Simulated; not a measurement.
# AlF2S, revPBE: a self-consistent calculation at fixed positions

Program: an electronic-structure code (development build), plane waves with its own PAW datasets. The system is an isolated atom, molecule or cluster in a periodic box.

## Input

Lengths are in Å, energies in eV and positions fractional. Keys for the starting density, mixing and convergence are left out.

```yaml
crystal:
  lattice:
    - [15.380478, 0.0, 0.0]
    - [0.0, 15.380478, 0.0]
    - [0.0, 0.0, 15.380478]
  atoms:
    - { symbol: Al, position: [0.5, 0.5, 0.5] }
    - { symbol: F, position: [0.615724364, 0.5, 0.5] }
    - { symbol: F, position: [0.442137818, 0.600220239, 0.5] }
    - { symbol: S, position: [0.435103261, 0.38759555, 0.5] }
kpoints:
  mp_grid: { grid: [1, 1, 1], shift: [0.0, 0.0, 0.0] }
magnetization:
  spin_polarized: true
scf:
  occupations: { method: gaussian, width: 0.1444 }
hamiltonian:
  pseudopotentials: { kind: paw }
  xc: revpbe
basis:
  ecutwfc: 420
```

## Result

- Free energy: -3065.0639 eV per cell, -766.2660 eV per atom (its zero depends on the PAW datasets)
- Energy extrapolated to zero smearing: -3065.0639 eV per cell
- Valence electrons: 23
- k-points at the start of the run: 1
- Spin: collinear
- Total spin moment of the cell: about 1.0 μB

Electrons near each atom are the smooth valence density's integral over a sphere (radii in Å: Al 1.40, F 0.96, S 1.32). The spheres may overlap, only waves up to 11 Å⁻¹ are summed, and the values aren't ionic charges. The spin moments are the program's own, from other spheres that don't overlap.

| Atom | Electrons | Spin moment, μB |
|---|---|---|
| Al 1 | 3.23 | 0.00 |
| F 2 | 6.69 | 0.02 |
| F 3 | 6.69 | 0.02 |
| S 4 | 5.18 | 0.40 |

Long-wave Fourier components of the smooth valence density, as its integral over the cell times exp(-iG·r), in electrons:

| h k l | d, Å | Re | Im |
|---|---|---|---|
| 0 0 1 | 15.380 | -22.5 | 0.00 |
| 0 1 0 | 15.380 | -19.7 | 0.42 |
| 1 0 0 | 15.380 | -19.7 | -0.11 |
| 0 1 1 | 10.876 | 19.3 | -0.51 |
| 0 1 -1 | 10.876 | 19.3 | -0.51 |
| 1 0 1 | 10.876 | 19.3 | 0.05 |
| 1 0 -1 | 10.876 | 19.3 | 0.05 |
| 1 1 0 | 10.876 | 16.8 | -1.49 |
| 1 -1 0 | 10.876 | 16.7 | -0.45 |
| 1 1 1 | 8.880 | -16.4 | 1.60 |
| 1 1 -1 | 8.880 | -16.4 | 1.60 |
| 1 -1 1 | 8.880 | -16.3 | 0.41 |
| 1 -1 -1 | 8.880 | -16.3 | 0.41 |
| 0 0 2 | 7.690 | 21.1 | 0.00 |

This state isn't known to be the ground state.
